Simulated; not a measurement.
# Tl2S4Co4, RPBE +U: a self-consistent calculation at fixed positions

Program: an electronic-structure code (development build), plane waves with its own PAW datasets. The cell is a slab in vacuum. It was generated, and needn't be a real material.

## Input

Lengths are in Å, energies in eV and positions fractional. Keys for the starting density, mixing and convergence are left out.

```yaml
crystal:
  lattice:
    - [3.638365, 0.0, 0.0]
    - [-1.96755, 7.074686, 0.0]
    - [0.0, 0.0, 16.315641]
  atoms:
    - { symbol: Tl, position: [0.024677, 0.004979, 0.033251] }
    - { symbol: Tl, position: [0.136292, 0.17109, 0.254784] }
    - { symbol: S, position: [0.435221, 0.83669, 0.171435] }
    - { symbol: S, position: [0.545812, 0.983077, 0.403274] }
    - { symbol: S, position: [0.684723, 0.372761, 0.098446] }
    - { symbol: S, position: [0.768142, 0.547303, 0.327677] }
    - { symbol: Co, position: [0.787468, 0.645326, 0.193793], spin: 3.0 }
    - { symbol: Co, position: [0.954197, 0.782605, 0.426093], spin: 3.0 }
    - { symbol: Co, position: [0.277681, 0.569447, 0.088427], spin: 3.0 }
    - { symbol: Co, position: [0.360542, 0.692366, 0.316117], spin: 3.0 }
kpoints:
  mp_grid: { grid: [5, 3, 1], shift: [0.5, 0.5, 0.0] }
magnetization:
  spin_polarized: true
scf:
  occupations: { method: gaussian, width: 0.0597 }
hamiltonian:
  pseudopotentials: { kind: paw }
  xc: rpbe
  hubbard:
    projectors: all-electron-ortho-atomic
    sites: [{ species: Co, l: d, u_eff: 1.86 }]
basis:
  ecutwfc: 420
```

## Result

- Free energy: -47061.1737 eV per cell, -4706.1174 eV per atom (its zero depends on the PAW datasets)
- Energy extrapolated to zero smearing: -47061.1711 eV per cell
- Valence electrons: 118
- k-points at the start of the run: 8
- Spin: collinear
- Total spin moment of the cell: about 9.2 μB

Electrons near each atom are the smooth valence density's integral over a sphere (radii in Å: Tl 1.40, S 1.32, Co 1.39). The spheres may overlap, only waves up to 11 Å⁻¹ are summed, and the values aren't ionic charges. The spin moments are the program's own, from other spheres that don't overlap.

| Atom | Electrons | Spin moment, μB |
|---|---|---|
| Tl 1 | 11.14 | 0.02 |
| Tl 2 | 11.13 | 0.02 |
| S 3 | 5.49 | 0.13 |
| S 4 | 5.30 | 0.09 |
| S 5 | 5.37 | 0.12 |
| S 6 | 5.75 | 0.12 |
| Co 7 | 16.79 | 2.01 |
| Co 8 | 16.38 | 2.05 |
| Co 9 | 16.53 | 2.04 |
| Co 10 | 17.01 | 1.73 |

Long-wave Fourier components of the smooth valence density, as the integral over the cell of the density times exp(-iG·r), in electrons:

| h k l | d, Å | Re | Im |
|---|---|---|---|
| 0 0 1 | 16.316 | 10.2 | -79.8 |
| 0 0 2 | 8.158 | -9.69 | -4.25 |
| 0 1 0 | 7.075 | -10.6 | 42.1 |
| 0 1 1 | 6.491 | 20.0 | 1.99 |
| 0 1 -1 | 6.491 | -38.1 | -25.6 |
| 0 0 3 | 5.439 | 6.20 | -21.9 |
| 0 1 2 | 5.345 | 2.82 | 12.5 |
| 0 1 -2 | 5.345 | 22.6 | -17.1 |
| 0 1 3 | 4.312 | 22.5 | -0.75 |
| 0 1 -3 | 4.312 | -7.83 | -4.16 |
| 0 0 4 | 4.079 | -5.94 | -5.37 |
| 1 -1 0 | 3.541 | 14.0 | 0.00 |
| 0 2 0 | 3.537 | -9.15 | -28.9 |
| 0 1 4 | 3.534 | 4.36 | -3.29 |

This state isn't known to be the ground state.
